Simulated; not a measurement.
# Cr5P6Pb, a composed functional: a self-consistent calculation at fixed positions

Program: an electronic-structure code (development build), plane waves with its own PAW datasets. The system is an isolated atom, molecule or cluster in a periodic box.

## Input

Lengths are in Å, energies in eV and positions fractional. Keys for the starting density, mixing and convergence are left out.

```yaml
crystal:
  lattice:
    - [13.823968, 0.0, 0.0]
    - [0.0, 17.812023, 0.0]
    - [0.0, 0.0, 14.362394]
  atoms:
    - { symbol: Cr, position: [0.568010162, 0.501933623, 0.46021153], spin: 3 }
    - { symbol: P, position: [0.60707836, 0.38465359, 0.393338034] }
    - { symbol: P, position: [0.516270486, 0.58942751, 0.542224932] }
    - { symbol: Cr, position: [0.398746876, 0.548287923, 0.629617203], spin: 3 }
    - { symbol: Cr, position: [0.500102325, 0.300721341, 0.460970355], spin: 3 }
    - { symbol: Pb, position: [0.714679049, 0.574840438, 0.356357498] }
    - { symbol: P, position: [0.484030375, 0.683017904, 0.461683652] }
    - { symbol: Cr, position: [0.594268009, 0.728979136, 0.368187253], spin: 3 }
    - { symbol: P, position: [0.41224864, 0.220504654, 0.514512674] }
    - { symbol: Cr, position: [0.425292876, 0.779495346, 0.535829208], spin: 3 }
    - { symbol: P, position: [0.715882298, 0.769274851, 0.273466525] }
    - { symbol: P, position: [0.284117702, 0.506139205, 0.726533475] }
kpoints:
  mp_grid: { grid: [1, 1, 1], shift: [0.0, 0.0, 0.0] }
magnetization:
  spin_polarized: true
scf:
  occupations: { method: fermi_dirac }
hamiltonian:
  pseudopotentials: { kind: paw }
  xc: { exchange: r2scan, correlation: pbe }
basis:
  ecutwfc: 500
```

## Result

- Free energy: -33365.5833 eV per cell, -2780.4653 eV per atom (its zero depends on the PAW datasets)
- Energy extrapolated to zero smearing: -33365.4769 eV per cell
- Valence electrons: 114
- k-points at the start of the run: 1
- Spin: collinear
- Total spin moment of the cell: about 16.0 μB

Electrons near each atom are the smooth valence density's integral over a sphere (radii in Å: Cr 1.40, P 1.39, Pb 1.40). The spheres may overlap, only waves up to 11 Å⁻¹ are summed, and the values aren't ionic charges. The spin moments are the program's own, from other spheres that don't overlap.

| Atom | Electrons | Spin moment, μB |
|---|---|---|
| Cr 1 | 13.31 | 3.03 |
| P 2 | 4.36 | -0.46 |
| P 3 | 5.19 | -0.13 |
| Cr 4 | 13.24 | 3.26 |
| Cr 5 | 13.31 | 2.89 |
| Pb 6 | 11.82 | 0.32 |
| P 7 | 5.05 | -0.14 |
| Cr 8 | 13.21 | 3.21 |
| P 9 | 4.44 | -0.52 |
| Cr 10 | 13.01 | 3.58 |
| P 11 | 4.14 | -0.61 |
| P 12 | 4.16 | -0.72 |

Long-wave Fourier components of the smooth valence density, as its integral over the cell times exp(-iG·r), in electrons:

| h k l | d, Å | Re | Im |
|---|---|---|---|
| 0 1 0 | 17.812 | -55.9 | 28.4 |
| 0 0 1 | 14.362 | -85.9 | -16.8 |
| 1 0 0 | 13.824 | -82.8 | 12.6 |
| 0 1 1 | 11.181 | 49.2 | -13.8 |
| 0 1 -1 | 11.181 | 31.2 | -18.5 |
| 1 1 0 | 10.921 | 27.6 | -24.9 |
| 1 -1 0 | 10.921 | 47.2 | 7.06 |
| 1 0 1 | 9.960 | 103 | 1.20 |
| 1 0 -1 | 9.960 | 34.0 | -14.9 |
| 0 2 0 | 8.906 | -8.77 | -12.9 |
| 1 1 1 | 8.693 | -49.5 | 35.9 |
| 1 1 -1 | 8.693 | -5.28 | 5.15 |
| 1 -1 1 | 8.693 | -52.0 | -15.9 |
| 1 -1 -1 | 8.693 | -12.9 | 15.9 |

This state isn't known to be the ground state.
